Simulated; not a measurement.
# Ca2Au6F8, PBE: a self-consistent calculation at fixed positions

Program: an electronic-structure code (development build), plane waves with its own PAW datasets. The cell is disordered. It was generated, and needn't be a real material.

## Input

Lengths are in Å, energies in eV and positions fractional. Keys for the starting density, mixing and convergence are left out.

```yaml
crystal:
  lattice:
    - [6.019283, 0.212897, 0.733166]
    - [1.5701, 6.712065, -0.912854]
    - [0.357981, -0.008359, 6.647127]
  atoms:
    - { symbol: Ca, position: [0.761325, 0.789491, 0.691205] }
    - { symbol: Ca, position: [0.272651, 0.772532, 0.360156] }
    - { symbol: Au, position: [0.905233, 0.275674, 0.770027] }
    - { symbol: Au, position: [0.503641, 0.441624, 0.604779] }
    - { symbol: Au, position: [0.798729, 0.70941, 0.143277] }
    - { symbol: Au, position: [0.835791, 0.102021, 0.300657] }
    - { symbol: Au, position: [0.220318, 0.25326, 0.382751] }
    - { symbol: Au, position: [0.254021, 0.426155, 0.00991] }
    - { symbol: F, position: [0.825937, 0.490306, 0.386474] }
    - { symbol: F, position: [0.629636, 0.299497, 0.075449] }
    - { symbol: F, position: [0.894373, 0.360382, 0.123077] }
    - { symbol: F, position: [0.311457, 0.166032, 0.729023] }
    - { symbol: F, position: [0.512648, 0.0318, 0.493617] }
    - { symbol: F, position: [0.181091, 0.912555, 0.024834] }
    - { symbol: F, position: [0.440944, 0.703274, 0.958463] }
    - { symbol: F, position: [0.52806, 0.015529, 0.139738] }
kpoints:
  mp_grid: { grid: [3, 3, 3], shift: [0.5, 0.5, 0.0] }
magnetization:
  spin_polarized: false
scf:
  occupations: { method: fermi_dirac }
  lower_state_search: "off"
hamiltonian:
  pseudopotentials: { kind: paw }
  xc: pbe
basis:
  ecutwfc: 420
```

## Result

- Free energy: -88982.8524 eV per cell, -5561.4283 eV per atom (its zero depends on the PAW datasets)
- Energy extrapolated to zero smearing: -88982.7490 eV per cell
- Valence electrons: 190
- k-points at the start of the run: 14
- Spin: not polarised

Electrons near each atom are the smooth valence density's integral over a sphere (radii in Å: Ca 1.40, Au 1.40, F 0.96). The spheres may overlap, only waves up to 11 Å⁻¹ are summed, and the values aren't ionic charges.

| Atom | Electrons |
|---|---|
| Ca 1 | 8.23 |
| Ca 2 | 8.29 |
| Au 3 | 17.62 |
| Au 4 | 17.70 |
| Au 5 | 17.66 |
| Au 6 | 17.63 |
| Au 7 | 17.65 |
| Au 8 | 17.63 |
| F 9 | 6.66 |
| F 10 | 6.63 |
| F 11 | 6.68 |
| F 12 | 6.64 |
| F 13 | 6.66 |
| F 14 | 6.58 |
| F 15 | 6.61 |
| F 16 | 6.62 |

Long-wave Fourier components of the smooth valence density, as its integral over the cell times exp(-iG·r), in electrons:

| h k l | d, Å | Re | Im |
|---|---|---|---|
| 0 1 0 | 6.649 | -14.2 | -34.7 |
| 0 0 1 | 6.460 | 5.54 | -23.5 |
| 1 0 0 | 5.755 | -2.64 | 8.60 |
| 0 1 -1 | 5.085 | -16.4 | 28.5 |
| 1 1 0 | 5.079 | -8.26 | -5.92 |
| 1 0 1 | 4.833 | 15.8 | -12.2 |
| 0 1 1 | 4.284 | -1.44 | 0.95 |
| 1 1 1 | 4.107 | 5.69 | 12.2 |
| 1 0 -1 | 3.907 | 1.53 | 9.42 |
| 1 1 -1 | 3.888 | -9.68 | -7.64 |
| 1 -1 0 | 3.867 | 12.7 | 13.6 |
| 1 -1 1 | 3.737 | -9.47 | 15.3 |
| 0 2 0 | 3.324 | -19.9 | 12.5 |
| 1 2 0 | 3.287 | -6.00 | -5.16 |

This state isn't known to be the ground state.
